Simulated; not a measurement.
# CuCrS2, a composed functional: a self-consistent calculation at fixed positions

Program: an electronic-structure code (development build), plane waves with its own PAW datasets. The cell matches entry 9012113 of the Crystallography Open Database, at 0.981 times its volume per atom.

## Input

Lengths are in Å, energies in eV and positions fractional. Keys for the starting density, mixing and convergence are left out.

```yaml
crystal:
  lattice:
    - [1.72930889, 0.99842105, 6.19190145]
    - [-1.72930889, 0.99842105, 6.19190145]
    - [0.0, -1.99683216, 6.19190145]
  atoms:
    - { symbol: Cu, position: [0.1481, 0.1481, 0.1481], spin: 1.0 }
    - { symbol: Cr, position: [0.0, 0.0, 0.0], spin: 3.0 }
    - { symbol: S, position: [0.2657, 0.2657, 0.2657] }
    - { symbol: S, position: [0.7425, 0.7425, 0.7425] }
kpoints:
  mp_grid: { grid: [6, 6, 6], shift: [0, 0, 0] }
magnetization:
  spin_polarized: true
scf:
  occupations: { method: fermi_dirac }
hamiltonian:
  pseudopotentials: { kind: paw }
  xc:
    exchange: pbe
    correlation: pbe
    exx: { coeff: 0.338, omega: 0.21 }
basis:
  ecutwfc: 420
```

## Result

- Free energy: -11809.2205 eV per cell, -2952.3051 eV per atom (its zero depends on the PAW datasets)
- Energy extrapolated to zero smearing: -11809.2205 eV per cell
- Valence electrons: 45
- k-points at the start of the run: 32
- Spin: collinear
- Total spin moment of the cell: about 3.0 μB

Electrons near each atom are the smooth valence density's integral over a sphere (radii in Å: Cu 1.40, Cr 1.40, S 1.32). The spheres may overlap, only waves up to 11 Å⁻¹ are summed, and the values aren't ionic charges. The spin moments are the program's own, from other spheres that don't overlap.

| Atom | Electrons | Spin moment, μB |
|---|---|---|
| Cu 1 | 18.70 | 0.00 |
| Cr 2 | 13.42 | 2.83 |
| S 3 | 5.60 | -0.09 |
| S 4 | 5.60 | -0.05 |

Long-wave Fourier components of the smooth valence density, as its integral over the cell times exp(-iG·r), in electrons:

| h k l | d, Å | Re | Im |
|---|---|---|---|
| 1 1 1 | 6.192 | -2.02 | -6.20 |
| 2 2 2 | 3.096 | 15.9 | 10.3 |
| 0 1 0 | 2.957 | 17.5 | -11.7 |
| 1 0 0 | 2.957 | 17.5 | -11.7 |
| 0 0 1 | 2.957 | 17.5 | -11.7 |
| 0 1 1 | 2.851 | 0.13 | -13.5 |
| 1 1 0 | 2.851 | 0.13 | -13.5 |
| 1 0 1 | 2.851 | 0.13 | -13.5 |
| 1 2 1 | 2.517 | 0.43 | 7.00 |
| 2 1 1 | 2.517 | 0.43 | 7.00 |
| 1 1 2 | 2.517 | 0.43 | 7.00 |
| 1 2 2 | 2.332 | 5.83 | 12.9 |
| 2 2 1 | 2.332 | 5.83 | 12.9 |
| 2 1 2 | 2.332 | 5.83 | 12.9 |

This state isn't known to be the ground state.
